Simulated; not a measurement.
# Fe2Se2, PBE +U: a self-consistent calculation at fixed positions

Program: an electronic-structure code (development build), plane waves with its own PAW datasets. The cell is a known structure type with other elements put in, at an estimated volume. It was generated, and needn't be a real material.

## Input

Lengths are in Å, energies in eV and positions fractional. Keys for the starting density, mixing and convergence are left out.

```yaml
crystal:
  lattice:
    - [2.67339226, 2.67339226, 0.0]
    - [-2.67339226, 2.67339226, 0.0]
    - [0.0, 0.0, 5.34678453]
  symmetry: { detect: false, time_reversal: true }
  atoms:
    - { symbol: Fe, position: [0.0, 0.0, 0.0], spin: 4.0 }
    - { symbol: Fe, position: [0.5, 0.5, 0.5], spin: -4.0 }
    - { symbol: Se, position: [0.0, 0.0, 0.5] }
    - { symbol: Se, position: [0.5, 0.5, 0.0] }
kpoints:
  mp_grid: { grid: [5, 5, 4], shift: [0.0, 0.0, 0.5] }
magnetization:
  spin_polarized: true
scf:
  occupations: { method: gaussian, width: 0.0506 }
hamiltonian:
  pseudopotentials: { kind: paw }
  xc: pbe
  hubbard:
    projectors: all-electron-ortho-atomic
    sites: [{ species: Fe, l: d, u_eff: 6.26 }]
basis:
  ecutwfc: 420
```

## Result

- Free energy: -19895.7259 eV per cell, -4973.9315 eV per atom (its zero depends on the PAW datasets)
- Energy extrapolated to zero smearing: -19895.7259 eV per cell
- Valence electrons: 64
- k-points at the start of the run: 50
- Spin: collinear
- Total spin moment of the cell: about 0.0 μB

Electrons near each atom are the smooth valence density's integral over a sphere (radii in Å: Fe 1.40, Se 1.40). The spheres may overlap, only waves up to 11 Å⁻¹ are summed, and the values aren't ionic charges. The spin moments are the program's own, from other spheres that don't overlap.

| Atom | Electrons | Spin moment, μB |
|---|---|---|
| Fe 1 | 14.98 | 3.68 |
| Fe 2 | 14.98 | -3.68 |
| Se 3 | 15.23 | -0.03 |
| Se 4 | 15.23 | 0.03 |

Long-wave Fourier components of the smooth valence density, as the integral over the cell of the density times exp(-iG·r), in electrons:

| h k l | d, Å | Re | Im |
|---|---|---|---|
| 0 1 1 | 3.087 | 0.68 | 0.00 |
| 0 1 -1 | 3.087 | 0.52 | 0.00 |
| 1 0 1 | 3.087 | 0.60 | 0.00 |
| 1 0 -1 | 3.087 | 0.60 | 0.00 |
| 0 0 2 | 2.673 | 41.2 | 0.00 |
| 1 1 0 | 2.673 | 41.1 | 0.00 |
| 1 -1 0 | 2.673 | 41.1 | 0.00 |
| 1 1 1 | 2.391 | -0.20 | 0.00 |
| 1 -1 -1 | 2.391 | 0.19 | 0.00 |
| 1 0 2 | 2.183 | -0.16 | 0.00 |
| 1 0 -2 | 2.183 | 0.16 | 0.00 |
| 1 1 2 | 1.890 | 30.8 | 0.00 |
| 1 1 -2 | 1.890 | 30.4 | 0.00 |
| 1 -1 2 | 1.890 | 30.4 | 0.00 |

This state isn't known to be the ground state.
